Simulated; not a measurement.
# NRhMn3, a composed functional: a self-consistent calculation at fixed positions

Program: an electronic-structure code (development build), plane waves with its own PAW datasets. The cell matches entry 1537736 of the Crystallography Open Database, at 1.011 times its volume per atom.

## Input

Lengths are in Å, energies in eV and positions fractional. Keys for the starting density, mixing and convergence are left out.

```yaml
crystal:
  lattice:
    - [3.95063111, 0.0, 0.0]
    - [0.0, 3.95063111, 0.0]
    - [0.0, 0.0, 3.95063111]
  atoms:
    - { symbol: "N", position: [0.0, 0.0, 0.0] }
    - { symbol: Rh, position: [0.5, 0.5, 0.5], spin: 1.0 }
    - { symbol: Mn, position: [0.0, 0.5, 0.5], spin: -4.5 }
    - { symbol: Mn, position: [0.5, 0.0, 0.5], spin: 4.5 }
    - { symbol: Mn, position: [0.5, 0.5, 0.0], spin: -4.5 }
kpoints:
  mp_grid: { grid: [5, 5, 5], shift: [0, 0, 0] }
magnetization:
  spin_polarized: true
scf:
  occupations: { method: gaussian, width: 0.0972 }
hamiltonian:
  pseudopotentials: { kind: paw }
  xc:
    exchange: pbe
    correlation: pbe
    exx: { coeff: 0.178, omega: 0.154 }
basis:
  ecutwfc: 420
```

## Result

- Free energy: -18465.5761 eV per cell, -3693.1152 eV per atom (its zero depends on the PAW datasets)
- Energy extrapolated to zero smearing: -18465.5698 eV per cell
- Valence electrons: 67
- k-points at the start of the run: 18
- Spin: collinear
- Total spin moment of the cell: about -3.6 μB

Electrons near each atom are the smooth valence density's integral over a sphere (radii in Å: N 1.02, Rh 1.40, Mn 1.40). The spheres may overlap, only waves up to 11 Å⁻¹ are summed, and the values aren't ionic charges. The spin moments are the program's own, from other spheres that don't overlap.

| Atom | Electrons | Spin moment, μB |
|---|---|---|
| N 1 | 4.37 | 0.01 |
| Rh 2 | 19.43 | -0.14 |
| Mn 3 | 15.91 | -3.23 |
| Mn 4 | 15.90 | 3.36 |
| Mn 5 | 15.91 | -3.23 |

Long-wave Fourier components of the smooth valence density, as its integral over the cell times exp(-iG·r), in electrons:

| h k l | d, Å | Re | Im |
|---|---|---|---|
| 0 0 1 | 3.951 | -20.8 | 0.00 |
| 0 1 0 | 3.951 | -20.8 | 0.00 |
| 1 0 0 | 3.951 | -20.8 | 0.00 |
| 0 1 1 | 2.793 | 3.44 | 0.00 |
| 0 1 -1 | 2.793 | 3.44 | 0.00 |
| 1 0 1 | 2.793 | 3.40 | 0.00 |
| 1 0 -1 | 2.793 | 3.40 | 0.00 |
| 1 1 0 | 2.793 | 3.44 | 0.00 |
| 1 -1 0 | 2.793 | 3.44 | 0.00 |
| 1 1 1 | 2.281 | 19.9 | 0.00 |
| 1 1 -1 | 2.281 | 19.9 | 0.00 |
| 1 -1 1 | 2.281 | 19.9 | 0.00 |
| 1 -1 -1 | 2.281 | 19.9 | 0.00 |
| 0 0 2 | 1.975 | 30.8 | 0.00 |

This state isn't known to be the ground state.
